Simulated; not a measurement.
# Mn4Ge4O12, PBE +U: a self-consistent calculation at fixed positions

Program: an electronic-structure code (development build), plane waves with its own PAW datasets. The cell is a known structure type with other elements put in, at an estimated volume. It was generated, and needn't be a real material.

## Input

Lengths are in Å, energies in eV and positions fractional. Keys for the starting density, mixing and convergence are left out.

```yaml
crystal:
  lattice:
    - [3.08127116, -1.25593898, 8.40995747]
    - [2.37957972, -1.62628685, -4.20497873]
    - [-3.08127116, -4.50851267, 0.0]
  atoms:
    - { symbol: Mn, position: [0.3617, 0.3617, 0.2766] }
    - { symbol: Mn, position: [0.8617, 0.3617, 0.7766] }
    - { symbol: Mn, position: [0.1383, 0.6383, 0.2234] }
    - { symbol: Mn, position: [0.6383, 0.6383, 0.7234] }
    - { symbol: Ge, position: [0.1512, 0.1512, 0.6976] }
    - { symbol: Ge, position: [0.6512, 0.1512, 0.1976] }
    - { symbol: Ge, position: [0.3488, 0.8488, 0.8024] }
    - { symbol: Ge, position: [0.8488, 0.8488, 0.3024] }
    - { symbol: O, position: [0.392, 0.557, 0.648] }
    - { symbol: O, position: [0.892, 0.557, 0.148] }
    - { symbol: O, position: [0.0935, 0.227, 0.3495] }
    - { symbol: O, position: [0.5935, 0.227, 0.8495] }
    - { symbol: O, position: [0.2585, 0.96, 0.5145] }
    - { symbol: O, position: [0.7585, 0.96, 0.0145] }
    - { symbol: O, position: [0.108, 0.443, 0.852] }
    - { symbol: O, position: [0.608, 0.443, 0.352] }
    - { symbol: O, position: [0.4065, 0.773, 0.1505] }
    - { symbol: O, position: [0.9065, 0.773, 0.6505] }
    - { symbol: O, position: [0.2415, 0.04, 0.9855] }
    - { symbol: O, position: [0.7415, 0.04, 0.4855] }
kpoints:
  mp_grid: { grid: [3, 4, 4], shift: [0.5, 0.5, 0.0] }
magnetization:
  spin_polarized: true
scf:
  occupations: { method: fermi_dirac }
hamiltonian:
  pseudopotentials: { kind: paw }
  xc: pbe
  hubbard:
    projectors: all-electron-ortho-atomic
    sites: [{ species: Mn, l: d, u: 4.79, j: 0.52 }]
basis:
  ecutwfc: 420
```

## Result

- Free energy: -39580.5578 eV per cell, -1979.0279 eV per atom (its zero depends on the PAW datasets)
- Energy extrapolated to zero smearing: -39580.5576 eV per cell
- Valence electrons: 188
- k-points at the start of the run: 24 (the crystal's symmetry wasn't imposed)
- Spin: collinear
- Total spin moment of the cell: about 0.0 μB

Electrons near each atom are the smooth valence density's integral over a sphere (radii in Å: Mn 1.40, Ge 1.40, O 0.95). The spheres may overlap, only waves up to 11 Å⁻¹ are summed, and the values aren't ionic charges. The spin moments are the program's own, from other spheres that don't overlap.

| Atom | Electrons | Spin moment, μB |
|---|---|---|
| Mn 1 | 14.50 | -4.04 |
| Mn 2 | 14.50 | -4.04 |
| Mn 3 | 14.50 | 4.04 |
| Mn 4 | 14.50 | 4.04 |
| Ge 5 | 13.73 | 0.01 |
| Ge 6 | 13.73 | 0.01 |
| Ge 7 | 13.73 | -0.01 |
| Ge 8 | 13.73 | -0.01 |
| O 9 | 5.75 | 0.01 |
| O 10 | 5.75 | 0.01 |
| O 11 | 5.75 | 0.01 |
| O 12 | 5.75 | 0.01 |
| O 13 | 5.75 | 0.01 |
| O 14 | 5.75 | 0.01 |
| O 15 | 5.75 | -0.01 |
| O 16 | 5.75 | -0.01 |
| O 17 | 5.75 | -0.01 |
| O 18 | 5.75 | -0.01 |
| O 19 | 5.75 | -0.01 |
| O 20 | 5.75 | -0.01 |

Long-wave Fourier components of the smooth valence density, as its integral over the cell times exp(-iG·r), in electrons:

| h k l | d, Å | Re | Im |
|---|---|---|---|
| 1 0 -1 | 4.600 | -3.35 | 0.00 |
| 1 0 1 | 4.205 | -1.77 | 0.00 |
| 0 1 0 | 4.205 | -1.77 | 0.00 |
| 2 -1 0 | 4.205 | -1.77 | 0.00 |
| 1 -1 -1 | 3.719 | -29.2 | 0.00 |
| 2 0 0 | 3.719 | -29.2 | 0.00 |
| 1 -1 1 | 3.719 | -29.2 | 0.00 |
| 0 0 2 | 2.718 | -58.7 | 0.00 |
| 1 1 -1 | 2.718 | -58.7 | 0.00 |
| 3 -1 -1 | 2.718 | -58.7 | 0.00 |
| 1 1 1 | 2.549 | 49.4 | 0.00 |
| 3 -1 1 | 2.549 | 49.4 | 0.00 |
| 2 -2 0 | 2.549 | 49.4 | 0.00 |
| 2 -1 -2 | 2.340 | 11.7 | 0.00 |

This state isn't known to be the ground state.
